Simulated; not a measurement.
# Cl2O2Sc2, a composed functional: a self-consistent calculation at fixed positions

Program: an electronic-structure code (development build), plane waves with its own PAW datasets. The cell is a known structure type with other elements put in, then strained and with its atoms displaced. It was generated, and needn't be a real material.

## Input

Lengths are in Å, energies in eV and positions fractional. Keys for the starting density, mixing and convergence are left out.

```yaml
crystal:
  lattice:
    - [3.547864, -0.000673, -0.017764]
    - [-0.000749, 3.859352, 0.027283]
    - [-0.043527, 0.060027, 8.542037]
  atoms:
    - { symbol: Cl, position: [0.25081, 0.259175, 0.163753] }
    - { symbol: Cl, position: [0.737345, 0.741008, 0.825609] }
    - { symbol: O, position: [0.758774, 0.728647, 0.464485] }
    - { symbol: O, position: [0.244806, 0.246346, 0.534963] }
    - { symbol: Sc, position: [0.741296, 0.230506, 0.395195] }
    - { symbol: Sc, position: [0.24413, 0.747198, 0.602274] }
kpoints:
  mp_grid: { grid: [5, 5, 2], shift: [0.5, 0.5, 0.5] }
magnetization:
  spin_polarized: false
scf:
  occupations: { method: fermi_dirac, width: 0.0683 }
  lower_state_search: "off"
hamiltonian:
  pseudopotentials: { kind: paw }
  xc: { exchange: r2scan, correlation: pbe }
basis:
  ecutwfc: 500
```

## Result

- Free energy: -7599.8479 eV per cell, -1266.6413 eV per atom (its zero depends on the PAW datasets)
- Energy extrapolated to zero smearing: -7599.8479 eV per cell
- Valence electrons: 48
- k-points at the start of the run: 25
- Spin: not polarised

Electrons near each atom are the smooth valence density's integral over a sphere (radii in Å: Cl 1.28, O 0.95, Sc 1.40). The spheres may overlap, only waves up to 11 Å⁻¹ are summed, and the values aren't ionic charges.

| Atom | Electrons |
|---|---|
| Cl 1 | 6.23 |
| Cl 2 | 6.24 |
| O 3 | 5.85 |
| O 4 | 5.85 |
| Sc 5 | 9.87 |
| Sc 6 | 9.93 |

Long-wave Fourier components of the smooth valence density, as its integral over the cell times exp(-iG·r), in electrons:

| h k l | d, Å | Re | Im |
|---|---|---|---|
| 0 0 1 | 8.541 | -20.8 | 0.07 |
| 0 0 2 | 4.271 | 8.51 | -0.28 |
| 0 1 0 | 3.859 | -0.32 | 0.02 |
| 1 0 0 | 3.548 | -0.06 | -0.03 |
| 0 1 1 | 3.535 | -14.1 | -0.74 |
| 0 1 -1 | 3.498 | 13.4 | 0.10 |
| 1 0 -1 | 3.288 | -3.62 | -0.23 |
| 1 0 1 | 3.265 | 2.67 | -0.08 |
| 0 1 2 | 2.884 | 2.28 | 0.30 |
| 0 0 3 | 2.847 | -9.10 | -0.58 |
| 0 1 -2 | 2.843 | -2.44 | -0.73 |
| 1 0 -2 | 2.743 | 20.4 | 0.11 |
| 1 0 2 | 2.716 | -19.2 | -1.16 |
| 1 -1 0 | 2.612 | 2.77 | -0.28 |

This state isn't known to be the ground state.
